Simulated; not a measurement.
# TbMg, r2SCAN: a self-consistent calculation at fixed positions

Program: an electronic-structure code (development build), plane waves with its own PAW datasets. The cell is strained, with displaced atoms. It was generated, and needn't be a real material.

## Input

Lengths are in Å, energies in eV and positions fractional. Keys for the starting density, mixing and convergence are left out.

```yaml
crystal:
  lattice:
    - [3.629949, -0.163365, -0.027463]
    - [-0.163365, 3.821293, -0.040278]
    - [-0.027463, -0.040278, 3.686964]
  atoms:
    - { symbol: Tb, position: [0.49408, 0.51761, 0.502814] }
    - { symbol: Mg, position: [0.023925, 0.009445, 0.000632] }
kpoints:
  mp_grid: { grid: [5, 5, 5], shift: [0.0, 0.0, 0.0] }
magnetization:
  spin_polarized: false
scf:
  occupations: { method: fermi_dirac }
  lower_state_search: standard
hamiltonian:
  pseudopotentials: { kind: paw }
  xc: r2scan
basis:
  ecutwfc: 500
```

## Result

- Free energy: -11877.7567 eV per cell, -5938.8783 eV per atom (its zero depends on the PAW datasets)
- Energy extrapolated to zero smearing: -11877.6806 eV per cell
- Valence electrons: 29
- k-points at the start of the run: 63
- Spin: not polarised

Electrons near each atom are the smooth valence density's integral over a sphere (radii in Å: Tb 1.40, Mg 1.40). The spheres may overlap, only waves up to 11 Å⁻¹ are summed, and the values aren't ionic charges.

| Atom | Electrons |
|---|---|
| Tb 1 | 16.82 |
| Mg 2 | 9.04 |

Long-wave Fourier components of the smooth valence density, as its integral over the cell times exp(-iG·r), in electrons:

| h k l | d, Å | Re | Im |
|---|---|---|---|
| 0 1 0 | 3.809 | -5.59 | 1.03 |
| 0 0 1 | 3.686 | -5.50 | 0.20 |
| 1 0 0 | 3.619 | -5.49 | -1.65 |
| 1 -1 0 | 2.747 | 17.4 | 0.97 |
| 0 1 -1 | 2.679 | 17.2 | -1.35 |
| 0 1 1 | 2.620 | 16.9 | -1.75 |
| 1 0 -1 | 2.604 | 16.8 | -0.40 |
| 1 0 1 | 2.562 | 16.6 | -0.81 |
| 1 1 0 | 2.516 | 16.3 | -2.08 |
| 1 -1 1 | 2.207 | -2.72 | -1.71 |
| 1 -1 -1 | 2.199 | -2.65 | -1.97 |
| 1 1 -1 | 2.104 | -2.53 | -0.74 |
| 1 1 1 | 2.053 | -2.33 | -0.50 |
| 0 2 0 | 1.905 | 12.6 | -2.25 |

This state isn't known to be the ground state.
